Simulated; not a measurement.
# Ba2ErOsO6, r2SCAN: a self-consistent calculation at fixed positions

Program: an electronic-structure code (development build), plane waves with its own PAW datasets. The cell is a known structure type with other elements put in, at an estimated volume. It was generated, and needn't be a real material.

## Input

Lengths are in Å, energies in eV and positions fractional. Keys for the starting density, mixing and convergence are left out.

```yaml
crystal:
  lattice:
    - [0.0, 4.206465, 4.206465]
    - [4.206465, 0.0, 4.206465]
    - [4.206465, 4.206465, 0.0]
  atoms:
    - { symbol: Ba, position: [0.25, 0.25, 0.25] }
    - { symbol: Ba, position: [0.75, 0.75, 0.75] }
    - { symbol: Er, position: [0.5, 0.5, 0.5] }
    - { symbol: Os, position: [0.0, 0.0, 0.0] }
    - { symbol: O, position: [0.767, 0.233, 0.233] }
    - { symbol: O, position: [0.233, 0.767, 0.233] }
    - { symbol: O, position: [0.233, 0.767, 0.767] }
    - { symbol: O, position: [0.767, 0.233, 0.767] }
    - { symbol: O, position: [0.233, 0.233, 0.767] }
    - { symbol: O, position: [0.767, 0.767, 0.233] }
kpoints:
  mp_grid: { grid: [4, 4, 4], shift: [0.0, 0.0, 0.0] }
magnetization:
  spin_polarized: false
scf:
  occupations: { method: fermi_dirac }
  lower_state_search: standard
hamiltonian:
  pseudopotentials: { kind: paw }
  xc: r2scan
basis:
  ecutwfc: 500
```

## Result

- Free energy: -38845.4082 eV per cell, -3884.5408 eV per atom (its zero depends on the PAW datasets)
- Energy extrapolated to zero smearing: -38845.1803 eV per cell
- Valence electrons: 94
- k-points at the start of the run: 36 (the crystal's symmetry wasn't imposed)
- Spin: not polarised

Electrons near each atom are the smooth valence density's integral over a sphere (radii in Å: Ba 1.40, Er 1.40, Os 1.40, O 0.95). The spheres may overlap, only waves up to 11 Å⁻¹ are summed, and the values aren't ionic charges.

| Atom | Electrons |
|---|---|
| Ba 1 | 7.35 |
| Ba 2 | 7.35 |
| Er 3 | 20.19 |
| Os 4 | 15.53 |
| O 5 | 5.72 |
| O 6 | 5.72 |
| O 7 | 5.72 |
| O 8 | 5.72 |
| O 9 | 5.72 |
| O 10 | 5.72 |

Long-wave Fourier components of the smooth valence density, as the integral over the cell of the density times exp(-iG·r), in electrons:

| h k l | d, Å | Re | Im |
|---|---|---|---|
| 0 0 1 | 4.857 | -2.33 | 0.00 |
| 0 1 0 | 4.857 | -2.33 | 0.00 |
| 1 0 0 | 4.857 | -2.33 | 0.00 |
| 1 1 1 | 4.857 | -2.33 | 0.00 |
| 0 1 1 | 4.207 | 28.6 | 0.00 |
| 1 0 1 | 4.207 | 28.6 | 0.00 |
| 1 1 0 | 4.207 | 28.6 | 0.00 |
| 0 1 -1 | 2.974 | 21.3 | 0.00 |
| 1 0 -1 | 2.974 | 21.3 | 0.00 |
| 1 1 2 | 2.974 | 21.3 | 0.00 |
| 1 2 1 | 2.974 | 21.3 | 0.00 |
| 1 -1 0 | 2.974 | 21.3 | 0.00 |
| 2 1 1 | 2.974 | 21.3 | 0.00 |
| 0 1 2 | 2.537 | -6.33 | 0.00 |

This state isn't known to be the ground state. Spin polarisation was switched off, and a magnetic state may lie much lower.
